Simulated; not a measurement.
# Mn2Ti2O6, r2SCAN +U: a self-consistent calculation at fixed positions

Program: an electronic-structure code (development build), plane waves with its own PAW datasets. The cell matches entry 9005866 of the Crystallography Open Database, at 1.048 times its volume per atom.

## Input

Lengths are in Å, energies in eV and positions fractional. Keys for the starting density, mixing and convergence are left out.

```yaml
crystal:
  lattice:
    - [2.64374363, 1.52636196, 4.63904121]
    - [-2.64374363, 1.52636196, 4.63904121]
    - [0.0, -3.05273408, 4.63904121]
  symmetry: { detect: false, time_reversal: true }
  atoms:
    - { symbol: Mn, position: [0.27616, 0.27616, 0.27616], spin: 4.5 }
    - { symbol: Mn, position: [0.77616, 0.77616, 0.77616], spin: 4.5 }
    - { symbol: Ti, position: [0.0, 0.0, 0.0], spin: 1.0 }
    - { symbol: Ti, position: [0.5, 0.5, 0.5], spin: 1.0 }
    - { symbol: O, position: [0.1235, 0.346, 0.7207] }
    - { symbol: O, position: [0.7207, 0.1235, 0.346] }
    - { symbol: O, position: [0.346, 0.7207, 0.1235] }
    - { symbol: O, position: [0.2207, 0.846, 0.6235] }
    - { symbol: O, position: [0.846, 0.6235, 0.2207] }
    - { symbol: O, position: [0.6235, 0.2207, 0.846] }
kpoints:
  mp_grid: { grid: [4, 4, 4], shift: [0.5, 0.5, 0.5] }
magnetization:
  spin_polarized: true
scf:
  occupations: { method: gaussian, width: 0.1356 }
  lower_state_search: standard
hamiltonian:
  pseudopotentials: { kind: paw }
  xc: r2scan
  hubbard:
    projectors: all-electron-ortho-atomic
    sites:
      - { species: Mn, l: d, u_eff: 3.77 }
      - { species: Ti, l: d, u_eff: 4.17 }
basis:
  ecutwfc: 500
```

## Result

- Free energy: -16232.3735 eV per cell, -1623.2374 eV per atom (its zero depends on the PAW datasets)
- Energy extrapolated to zero smearing: -16232.3735 eV per cell
- Valence electrons: 90
- k-points at the start of the run: 32
- Spin: collinear
- Total spin moment of the cell: about 0.0 μB

Electrons near each atom are the smooth valence density's integral over a sphere (radii in Å: Mn 1.40, Ti 1.40, O 0.95). The spheres may overlap, only waves up to 11 Å⁻¹ are summed, and the values aren't ionic charges. The spin moments are the program's own, from other spheres that don't overlap.

| Atom | Electrons | Spin moment, μB |
|---|---|---|
| Mn 1 | 14.00 | 4.26 |
| Mn 2 | 14.00 | -4.26 |
| Ti 3 | 11.59 | -0.03 |
| Ti 4 | 11.59 | 0.03 |
| O 5 | 5.78 | 0.01 |
| O 6 | 5.78 | 0.01 |
| O 7 | 5.78 | 0.01 |
| O 8 | 5.78 | -0.01 |
| O 9 | 5.78 | -0.01 |
| O 10 | 5.78 | -0.01 |

Long-wave Fourier components of the smooth valence density, as its integral over the cell times exp(-iG·r), in electrons:

| h k l | d, Å | Re | Im |
|---|---|---|---|
| 0 1 1 | 3.825 | -0.36 | 9.84 |
| 1 0 1 | 3.825 | -0.36 | 9.84 |
| 1 1 0 | 3.825 | -0.36 | 9.84 |
| 1 1 2 | 2.770 | 24.3 | -13.5 |
| 1 2 1 | 2.770 | 24.3 | -13.5 |
| 2 1 1 | 2.770 | 24.3 | -13.5 |
| 1 -1 0 | 2.644 | 20.5 | 0.00 |
| 0 1 -1 | 2.644 | 20.5 | 0.00 |
| 1 0 -1 | 2.644 | 20.5 | 0.00 |
| 2 2 2 | 2.320 | -14.4 | -0.55 |
| 0 2 1 | 2.297 | -15.3 | -6.10 |
| 2 0 1 | 2.297 | 15.3 | 6.10 |
| 0 1 2 | 2.297 | 15.3 | 6.10 |
| 1 0 2 | 2.297 | -15.3 | -6.10 |

This state isn't known to be the ground state.
